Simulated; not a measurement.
# Zn7Ce4, PBE: a self-consistent calculation at fixed positions

Program: an electronic-structure code (development build), plane waves with its own PAW datasets. The cell is a crystal's, with a point defect. It was generated, and needn't be a real material.

## Input

Lengths are in Å, energies in eV and positions fractional. Keys for the starting density, mixing and convergence are left out.

```yaml
crystal:
  lattice:
    - [6.688987, 3.817681, 0.15675]
    - [-2.233961, 3.825125, -0.009603]
    - [4.599009, 0.057349, 7.483596]
  atoms:
    - { symbol: Zn, position: [0.068427, 0.596179, 0.237955] }
    - { symbol: Zn, position: [0.550037, 0.148908, 0.258641] }
    - { symbol: Zn, position: [0.281695, 0.384209, 0.763714] }
    - { symbol: Zn, position: [0.210554, 0.13244, 0.255208] }
    - { symbol: Zn, position: [0.700169, 0.625077, 0.249714] }
    - { symbol: Zn, position: [0.47107, 0.883113, 0.745422] }
    - { symbol: Zn, position: [0.971958, 0.364861, 0.741479] }
    - { symbol: Ce, position: [0.999803, 0.001394, 0.009204] }
    - { symbol: Ce, position: [0.509116, 0.486528, 0.000497] }
    - { symbol: Ce, position: [0.235444, 0.740392, 0.492322] }
    - { symbol: Ce, position: [0.744362, 0.24573, 0.491043] }
kpoints:
  mp_grid: { grid: [3, 4, 3], shift: [0.0, 0.5, 0.5] }
magnetization:
  spin_polarized: false
scf:
  occupations: { method: fermi_dirac }
  lower_state_search: "off"
hamiltonian:
  pseudopotentials: { kind: paw }
  xc: pbe
basis:
  ecutwfc: 420
```

## Result

- Free energy: -49537.4842 eV per cell, -4503.4077 eV per atom (its zero depends on the PAW datasets)
- Energy extrapolated to zero smearing: -49536.9505 eV per cell
- Valence electrons: 132
- k-points at the start of the run: 18
- Spin: not polarised

Electrons near each atom are the smooth valence density's integral over a sphere (radii in Å: Zn 1.40, Ce 1.40). The spheres may overlap, only waves up to 11 Å⁻¹ are summed, and the values aren't ionic charges.

| Atom | Electrons |
|---|---|
| Zn 1 | 11.42 |
| Zn 2 | 11.46 |
| Zn 3 | 11.36 |
| Zn 4 | 11.44 |
| Zn 5 | 11.42 |
| Zn 6 | 11.26 |
| Zn 7 | 11.23 |
| Ce 8 | 9.38 |
| Ce 9 | 9.34 |
| Ce 10 | 9.35 |
| Ce 11 | 9.35 |

Long-wave Fourier components of the smooth valence density, as its integral over the cell times exp(-iG·r), in electrons:

| h k l | d, Å | Re | Im |
|---|---|---|---|
| 0 0 1 | 7.396 | -0.06 | -12.9 |
| 1 0 1 | 6.944 | 9.86 | -2.19 |
| 1 0 0 | 6.717 | -2.78 | -11.7 |
| 0 1 -1 | 4.248 | -6.02 | 4.40 |
| 0 1 0 | 4.239 | -9.40 | -10.7 |
| 1 0 2 | 4.230 | 4.77 | 7.36 |
| 1 0 -1 | 4.077 | -8.02 | 0.64 |
| 1 -1 1 | 3.856 | -6.24 | -7.70 |
| 2 0 1 | 3.848 | -8.98 | 12.4 |
| 1 1 0 | 3.823 | -7.49 | -5.10 |
| 0 0 2 | 3.698 | -40.8 | 0.78 |
| 2 0 2 | 3.472 | -6.49 | 4.55 |
| 1 -1 2 | 3.453 | 8.22 | 0.08 |
| 1 1 1 | 3.419 | 7.90 | 1.43 |

This state isn't known to be the ground state.
